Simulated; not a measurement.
# Cs3AlF6, PBE: a self-consistent calculation at fixed positions

Program: an electronic-structure code (development build), plane waves with its own PAW datasets. The cell is strained, with displaced atoms. It was generated, and needn't be a real material.

## Input

Lengths are in Å, energies in eV and positions fractional. Keys for the starting density, mixing and convergence are left out.

```yaml
crystal:
  lattice:
    - [-0.006314, 4.512193, 4.53867]
    - [4.599905, -0.077167, 4.609522]
    - [4.660169, 4.643309, -0.137431]
  atoms:
    - { symbol: Cs, position: [0.743223, 0.751359, 0.740323] }
    - { symbol: Cs, position: [0.239955, 0.216845, 0.268847] }
    - { symbol: Cs, position: [0.018675, 0.007903, 0.991272] }
    - { symbol: Al, position: [0.495069, 0.525185, 0.497125] }
    - { symbol: F, position: [0.288963, 0.740955, 0.675516] }
    - { symbol: F, position: [0.66612, 0.333784, 0.695367] }
    - { symbol: F, position: [0.666672, 0.332369, 0.298811] }
    - { symbol: F, position: [0.317294, 0.696069, 0.311694] }
    - { symbol: F, position: [0.70256, 0.683933, 0.317328] }
    - { symbol: F, position: [0.29164, 0.321686, 0.701556] }
kpoints:
  mp_grid: { grid: [4, 4, 4], shift: [0.0, 0.0, 0.5] }
magnetization:
  spin_polarized: false
scf:
  occupations: { method: fermi_dirac }
  lower_state_search: "off"
hamiltonian:
  pseudopotentials: { kind: paw }
  xc: pbe
basis:
  ecutwfc: 420
```

## Result

- Free energy: -22413.8009 eV per cell, -2241.3801 eV per atom (its zero depends on the PAW datasets)
- Energy extrapolated to zero smearing: -22413.8009 eV per cell
- Valence electrons: 72
- k-points at the start of the run: 32
- Spin: not polarised

Electrons near each atom are the smooth valence density's integral over a sphere (radii in Å: Cs 1.40, Al 1.40, F 0.96). The spheres may overlap, only waves up to 11 Å⁻¹ are summed, and the values aren't ionic charges.

| Atom | Electrons |
|---|---|
| Cs 1 | 6.69 |
| Cs 2 | 6.69 |
| Cs 3 | 6.74 |
| Al 4 | 5.65 |
| F 5 | 6.76 |
| F 6 | 6.79 |
| F 7 | 6.76 |
| F 8 | 6.81 |
| F 9 | 6.79 |
| F 10 | 6.74 |

Long-wave Fourier components of the smooth valence density, as its integral over the cell times exp(-iG·r), in electrons:

| h k l | d, Å | Re | Im |
|---|---|---|---|
| 0 0 1 | 5.473 | -11.0 | 0.31 |
| 0 1 0 | 5.380 | -8.90 | 1.50 |
| 1 0 0 | 5.270 | -10.0 | -1.82 |
| 1 1 1 | 5.261 | -9.41 | 0.04 |
| 1 1 0 | 4.639 | 11.9 | -4.43 |
| 0 1 1 | 4.633 | 11.6 | -1.90 |
| 1 0 1 | 4.613 | 12.8 | 1.50 |
| 0 1 -1 | 3.347 | 6.11 | -2.90 |
| 1 0 -1 | 3.301 | 5.12 | -0.39 |
| 1 1 2 | 3.287 | 5.39 | -0.87 |
| 1 2 1 | 3.255 | 4.54 | 1.94 |
| 1 -1 0 | 3.251 | 6.88 | -4.37 |
| 2 1 1 | 3.200 | 5.25 | 2.31 |
| 1 1 -1 | 2.845 | 4.52 | 1.19 |

This state isn't known to be the ground state.
